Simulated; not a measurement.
# Ru2Al2, PBE: a self-consistent calculation at fixed positions

Program: an electronic-structure code (development build), plane waves with its own PAW datasets. The cell is strained, with displaced atoms. It was generated, and needn't be a real material.

## Input

Lengths are in Å, energies in eV and positions fractional. Keys for the starting density, mixing and convergence are left out.

```yaml
crystal:
  lattice:
    - [2.97154, -0.046142, -3.052026]
    - [-0.031545, 2.856883, 0.014597]
    - [2.995163, -0.016948, 3.075649]
  atoms:
    - { symbol: Ru, position: [0.980851, 0.463289, 0.4329] }
    - { symbol: Ru, position: [0.487226, 0.406463, 0.01769] }
    - { symbol: Al, position: [0.957817, 0.03384, 0.980197] }
    - { symbol: Al, position: [0.513746, 6.7e-05, 0.498679] }
kpoints:
  mp_grid: { grid: [4, 6, 4], shift: [0.0, 0.0, 0.5] }
magnetization:
  spin_polarized: false
scf:
  occupations: { method: fermi_dirac }
  lower_state_search: "off"
hamiltonian:
  pseudopotentials: { kind: paw }
  xc: pbe
basis:
  ecutwfc: 420
```

## Result

- Free energy: -12833.6270 eV per cell, -3208.4068 eV per atom (its zero depends on the PAW datasets)
- Energy extrapolated to zero smearing: -12833.5741 eV per cell
- Valence electrons: 38
- k-points at the start of the run: 48
- Spin: not polarised

Electrons near each atom are the smooth valence density's integral over a sphere (radii in Å: Ru 1.40, Al 1.40). The spheres may overlap, only waves up to 11 Å⁻¹ are summed, and the values aren't ionic charges.

| Atom | Electrons |
|---|---|
| Ru 1 | 15.55 |
| Ru 2 | 15.57 |
| Al 3 | 2.99 |
| Al 4 | 2.84 |

Long-wave Fourier components of the smooth valence density, as its integral over the cell times exp(-iG·r), in electrons:

| h k l | d, Å | Re | Im |
|---|---|---|---|
| 0 0 1 | 4.291 | 1.01 | -6.34 |
| 1 0 0 | 4.257 | -0.10 | 1.01 |
| 1 0 -1 | 3.064 | -18.0 | 1.10 |
| 1 0 1 | 2.983 | -16.9 | -4.55 |
| 0 1 0 | 2.856 | -15.8 | -7.46 |
| 1 -1 0 | 2.397 | -0.96 | -2.79 |
| 0 1 -1 | 2.387 | 1.64 | -6.29 |
| 0 1 1 | 2.368 | -0.71 | 1.07 |
| 1 1 0 | 2.348 | -1.11 | 2.03 |
| 0 0 2 | 2.146 | 10.4 | 3.35 |
| 2 0 0 | 2.129 | 12.3 | 2.50 |
| 1 -1 -1 | 2.100 | 10.9 | -5.54 |
| 1 -1 1 | 2.086 | 10.7 | -1.70 |
| 1 1 -1 | 2.079 | 10.3 | 3.86 |

This state isn't known to be the ground state.
